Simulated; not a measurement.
# CH4, a composed functional: a self-consistent calculation at fixed positions

Program: an electronic-structure code (development build), plane waves with its own PAW datasets. The system is an isolated atom, molecule or cluster in a periodic box.

## Input

Lengths are in Å, energies in eV and positions fractional. Keys for the starting density, mixing and convergence are left out.

```yaml
crystal:
  lattice:
    - [12.755767, 0.0, 0.0]
    - [0.0, 12.82452, 0.0]
    - [0.0, 0.0, 12.696599]
  atoms:
    - { symbol: C, position: [0.489946978, 0.499147382, 0.521217908] }
    - { symbol: H, position: [0.44067958, 0.526306388, 0.555590676] }
    - { symbol: H, position: [0.55932042, 0.561682916, 0.509558403] }
    - { symbol: H, position: [0.528597648, 0.438317084, 0.557266777] }
    - { symbol: H, position: [0.467538754, 0.469971469, 0.442733223] }
kpoints:
  mp_grid: { grid: [1, 1, 1], shift: [0.0, 0.0, 0.0] }
magnetization:
  spin_polarized: false
scf:
  occupations: { method: fermi_dirac, width: 0.062 }
  lower_state_search: "off"
hamiltonian:
  pseudopotentials: { kind: paw }
  xc:
    exchange: { pbe: { weight: 1.0, kappa: 0.807, mu: 0.1463 } }
    correlation: { pbe: { weight: 1.0, beta: 0.0896 } }
basis:
  ecutwfc: 420
```

## Result

- Free energy: -307.7087 eV per cell, -61.5417 eV per atom (its zero depends on the PAW datasets)
- Energy extrapolated to zero smearing: -307.7087 eV per cell
- Valence electrons: 8
- k-points at the start of the run: 1
- Spin: not polarised

Electrons near each atom are the smooth valence density's integral over a sphere (radii in Å: C 1.06, H 0.66). The spheres may overlap, only waves up to 11 Å⁻¹ are summed, and the values aren't ionic charges.

| Atom | Electrons |
|---|---|
| C 1 | 4.83 |
| H 2 | 1.26 |
| H 3 | 0.74 |
| H 4 | 0.94 |
| H 5 | 0.85 |

Long-wave Fourier components of the smooth valence density, as its integral over the cell times exp(-iG·r), in electrons:

| h k l | d, Å | Re | Im |
|---|---|---|---|
| 0 1 0 | 12.825 | -7.62 | -0.04 |
| 1 0 0 | 12.756 | -7.62 | -0.27 |
| 0 0 1 | 12.697 | -7.57 | 0.91 |
| 1 1 0 | 9.044 | 7.21 | 0.35 |
| 1 -1 0 | 9.044 | 7.31 | 0.23 |
| 0 1 1 | 9.023 | 7.22 | -0.84 |
| 0 1 -1 | 9.023 | 7.22 | 0.87 |
| 1 0 1 | 8.999 | 7.22 | -0.62 |
| 1 0 -1 | 8.999 | 7.21 | 1.10 |
| 1 1 1 | 7.366 | -6.84 | 0.55 |
| 1 1 -1 | 7.366 | -6.82 | -1.15 |
| 1 -1 1 | 7.366 | -6.94 | 0.55 |
| 1 -1 -1 | 7.366 | -6.92 | -1.00 |
| 0 2 0 | 6.412 | 6.60 | 0.07 |

This state isn't known to be the ground state.
